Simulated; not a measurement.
# Ti2Ge4, a composed functional: a self-consistent calculation at fixed positions

Program: an electronic-structure code (development build), plane waves with its own PAW datasets. The cell matches entry 1539268 of the Crystallography Open Database, at 1.007 times its volume per atom.

## Input

Lengths are in Å, energies in eV and positions fractional. Keys for the starting density, mixing and convergence are left out.

```yaml
crystal:
  lattice:
    - [0.0, 2.52055, 4.306482]
    - [0.0, -2.52055, 4.306482]
    - [4.44178, 2.52055, 0.0]
  atoms:
    - { symbol: Ti, position: [0.0, 0.0, 0.0] }
    - { symbol: Ti, position: [0.25, 0.25, 0.5] }
    - { symbol: Ge, position: [0.667, 0.333, 0.666] }
    - { symbol: Ge, position: [0.333, 0.667, 0.334] }
    - { symbol: Ge, position: [0.583, 0.917, 0.834] }
    - { symbol: Ge, position: [0.917, 0.583, 0.166] }
kpoints:
  mp_grid: { grid: [5, 5, 4], shift: [0.5, 0.5, 0.5] }
magnetization:
  spin_polarized: false
scf:
  occupations: { method: fermi_dirac }
  lower_state_search: "off"
hamiltonian:
  pseudopotentials: { kind: paw }
  xc: { exchange: { rpbe: 0.75, rpw86: 0.25 }, correlation: lda }
basis:
  ecutwfc: 420
```

## Result

- Free energy: -22434.0319 eV per cell, -3739.0053 eV per atom (its zero depends on the PAW datasets)
- Energy extrapolated to zero smearing: -22433.9976 eV per cell
- Valence electrons: 80
- k-points at the start of the run: 30
- Spin: not polarised

Electrons near each atom are the smooth valence density's integral over a sphere (radii in Å: Ti 1.40, Ge 1.40). The spheres may overlap, only waves up to 11 Å⁻¹ are summed, and the values aren't ionic charges.

| Atom | Electrons |
|---|---|
| Ti 1 | 10.98 |
| Ti 2 | 10.98 |
| Ge 3 | 13.14 |
| Ge 4 | 13.14 |
| Ge 5 | 13.14 |
| Ge 6 | 13.14 |

Long-wave Fourier components of the smooth valence density, as its integral over the cell times exp(-iG·r), in electrons:

| h k l | d, Å | Re | Im |
|---|---|---|---|
| 0 1 0 | 3.907 | -2.20 | 2.20 |
| 0 1 -1 | 3.907 | -2.20 | -2.20 |
| 1 0 0 | 3.907 | -2.20 | 2.20 |
| 1 0 1 | 3.907 | -2.20 | -2.20 |
| 1 1 1 | 3.092 | -4.88 | 0.00 |
| 1 1 -1 | 3.092 | -4.88 | 0.00 |
| 0 1 1 | 2.448 | 23.2 | 23.2 |
| 0 1 -2 | 2.448 | 23.2 | -23.2 |
| 1 0 2 | 2.448 | 23.2 | -23.2 |
| 1 0 -1 | 2.448 | 23.2 | 23.2 |
| 1 2 0 | 2.402 | -2.47 | -2.47 |
| 1 2 -1 | 2.402 | -2.47 | 2.47 |
| 2 1 0 | 2.402 | -2.47 | -2.47 |
| 2 1 1 | 2.402 | -2.47 | 2.47 |

This state isn't known to be the ground state.
